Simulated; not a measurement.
# Hg4Se4Cu4Cl4, a composed functional: a self-consistent calculation at fixed positions

Program: an electronic-structure code (development build), plane waves with its own PAW datasets. The cell is a slab in vacuum. It was generated, and needn't be a real material.

## Input

Lengths are in Å, energies in eV and positions fractional. Keys for the starting density, mixing and convergence are left out.

```yaml
crystal:
  lattice:
    - [6.905706, 0.0, 0.0]
    - [-0.209306, -13.335277, 0.0]
    - [0.0, 0.0, 20.73681206]
  atoms:
    - { symbol: Hg, position: [0.104195, 0.848036, 0.58698207] }
    - { symbol: Hg, position: [0.881936, 0.295186, 0.47158928] }
    - { symbol: Hg, position: [0.615689, 0.842841, 0.59010093] }
    - { symbol: Hg, position: [0.378616, 0.286688, 0.48378646] }
    - { symbol: Se, position: [0.380223, 0.981619, 0.55004381] }
    - { symbol: Se, position: [0.668374, 0.163854, 0.49762051] }
    - { symbol: Se, position: [0.882183, 0.619534, 0.40989907] }
    - { symbol: Se, position: [0.213269, 0.400127, 0.45011542] }
    - { symbol: Cu, position: [0.268877, 0.970434, 0.45315276] }
    - { symbol: Cu, position: [0.758297, 0.055276, 0.42489447] }
    - { symbol: Cu, position: [0.770486, 0.613971, 0.51394301] }
    - { symbol: Cu, position: [0.262695, 0.548878, 0.55313224] }
    - { symbol: Cl, position: [0.315326, 0.666304, 0.51645483] }
    - { symbol: Cl, position: [0.627386, 0.450325, 0.55839609] }
    - { symbol: Cl, position: [0.831471, 0.914224, 0.45340492] }
    - { symbol: Cl, position: [0.082416, 0.13487, 0.41220058] }
kpoints:
  mp_grid: { grid: [3, 2, 1], shift: [0.5, 0.5, 0.0] }
magnetization:
  spin_polarized: false
scf:
  occupations: { method: fermi_dirac }
  lower_state_search: "off"
hamiltonian:
  pseudopotentials: { kind: paw }
  xc: { exchange: r2scan, correlation: pbe }
efield:
  axis: 3
  dipole_correction: true
basis:
  ecutwfc: 500
```

## Result

- Free energy: -108065.4423 eV per cell, -6754.0901 eV per atom (its zero depends on the PAW datasets)
- Energy extrapolated to zero smearing: -108065.2444 eV per cell
- Valence electrons: 248
- k-points at the start of the run: 3
- Spin: not polarised

Electrons near each atom are the smooth valence density's integral over a sphere (radii in Å: Hg 1.40, Se 1.40, Cu 1.40, Cl 1.28). The spheres may overlap, only waves up to 11 Å⁻¹ are summed, and the values aren't ionic charges.

| Atom | Electrons |
|---|---|
| Hg 1 | 18.40 |
| Hg 2 | 18.59 |
| Hg 3 | 18.44 |
| Hg 4 | 19.00 |
| Se 5 | 15.10 |
| Se 6 | 15.31 |
| Se 7 | 14.74 |
| Se 8 | 15.65 |
| Cu 9 | 18.25 |
| Cu 10 | 18.79 |
| Cu 11 | 18.11 |
| Cu 12 | 18.96 |
| Cl 13 | 6.78 |
| Cl 14 | 6.19 |
| Cl 15 | 6.34 |
| Cl 16 | 6.23 |

Long-wave Fourier components of the smooth valence density, as the integral over the cell of the density times exp(-iG·r), in electrons:

| h k l | d, Å | Re | Im |
|---|---|---|---|
| 0 0 1 | 20.737 | -229 | -2.10 |
| 0 1 0 | 13.335 | 15.9 | 1.60 |
| 0 1 1 | 11.216 | -38.1 | 3.82 |
| 0 1 -1 | 11.216 | 13.8 | 2.46 |
| 0 0 2 | 10.368 | 179 | 5.10 |
| 0 1 2 | 8.185 | 47.7 | -14.1 |
| 0 1 -2 | 8.185 | -43.2 | -16.4 |
| 0 0 3 | 6.912 | -113 | -9.26 |
| 1 0 0 | 6.905 | -1.25 | 0.42 |
| 0 2 0 | 6.668 | 20.1 | 5.38 |
| 1 0 1 | 6.551 | 13.7 | -15.7 |
| 1 0 -1 | 6.551 | -7.07 | 17.1 |
| 0 2 1 | 6.348 | -38.6 | -8.41 |
| 0 2 -1 | 6.348 | 2.53 | 1.40 |

This state isn't known to be the ground state.
